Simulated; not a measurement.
# Cs2GeS6, PBEsol with spin-orbit coupling: a self-consistent calculation at fixed positions

Program: an electronic-structure code (development build), plane waves with its own PAW datasets. The cell is a known structure type with other elements put in, at an estimated volume. It was generated, and needn't be a real material.

## Input

Lengths are in Å, energies in eV and positions fractional. Keys for the starting density, mixing and convergence are left out.

```yaml
crystal:
  lattice:
    - [0.0, 4.826504, 4.826504]
    - [4.826504, 0.0, 4.826504]
    - [4.826504, 4.826504, 0.0]
  atoms:
    - { symbol: Cs, position: [0.25, 0.25, 0.25] }
    - { symbol: Cs, position: [0.75, 0.75, 0.75] }
    - { symbol: Ge, position: [0.0, 0.0, 0.0] }
    - { symbol: S, position: [0.77, 0.23, 0.23] }
    - { symbol: S, position: [0.23, 0.77, 0.23] }
    - { symbol: S, position: [0.23, 0.77, 0.77] }
    - { symbol: S, position: [0.77, 0.23, 0.77] }
    - { symbol: S, position: [0.23, 0.23, 0.77] }
    - { symbol: S, position: [0.77, 0.77, 0.23] }
kpoints:
  mp_grid: { grid: [3, 3, 3], shift: [0.0, 0.0, 0.0] }
magnetization:
  noncollinear: true
  spin_orbit: true
scf:
  occupations: { method: fermi_dirac, width: 0.0361 }
hamiltonian:
  pseudopotentials: { kind: paw_fr }
  xc: pbesol
basis:
  ecutwfc: 420
```

## Result

- Free energy: -20741.9382 eV per cell, -2304.6598 eV per atom (its zero depends on the PAW datasets)
- Energy extrapolated to zero smearing: -20741.8991 eV per cell
- Valence electrons: 68
- k-points at the start of the run: 4
- Spin: spinor wavefunctions, with every site's spin moment under 0.01 μB

Electrons near each atom are the smooth valence density's integral over a sphere (radii in Å: Cs 1.40, Ge 1.40, S 1.32). The spheres may overlap, only waves up to 11 Å⁻¹ are summed, and the values aren't ionic charges.

| Atom | Electrons |
|---|---|
| Cs 1 | 6.71 |
| Cs 2 | 6.71 |
| Ge 3 | 13.99 |
| S 4 | 5.13 |
| S 5 | 5.13 |
| S 6 | 5.13 |
| S 7 | 5.13 |
| S 8 | 5.13 |
| S 9 | 5.13 |

Long-wave Fourier components of the smooth valence density, as its integral over the cell times exp(-iG·r), in electrons:

| h k l | d, Å | Re | Im |
|---|---|---|---|
| 0 0 1 | 5.573 | 15.7 | 0.00 |
| 0 1 0 | 5.573 | 15.7 | 0.00 |
| 1 0 0 | 5.573 | 15.7 | 0.00 |
| 1 1 1 | 5.573 | 15.7 | 0.00 |
| 0 1 1 | 4.827 | 9.33 | 0.00 |
| 1 0 1 | 4.827 | 9.33 | 0.00 |
| 1 1 0 | 4.827 | 9.33 | 0.00 |
| 0 1 -1 | 3.413 | 11.9 | 0.00 |
| 1 0 -1 | 3.413 | 11.9 | 0.00 |
| 1 1 2 | 3.413 | 11.9 | 0.00 |
| 1 2 1 | 3.413 | 11.9 | 0.00 |
| 1 -1 0 | 3.413 | 11.9 | 0.00 |
| 2 1 1 | 3.413 | 11.9 | 0.00 |
| 0 1 2 | 2.910 | 8.85 | 0.00 |

A later search on this cell and these settings reached a state 4.0 meV per atom lower, so the state above isn't the ground state.
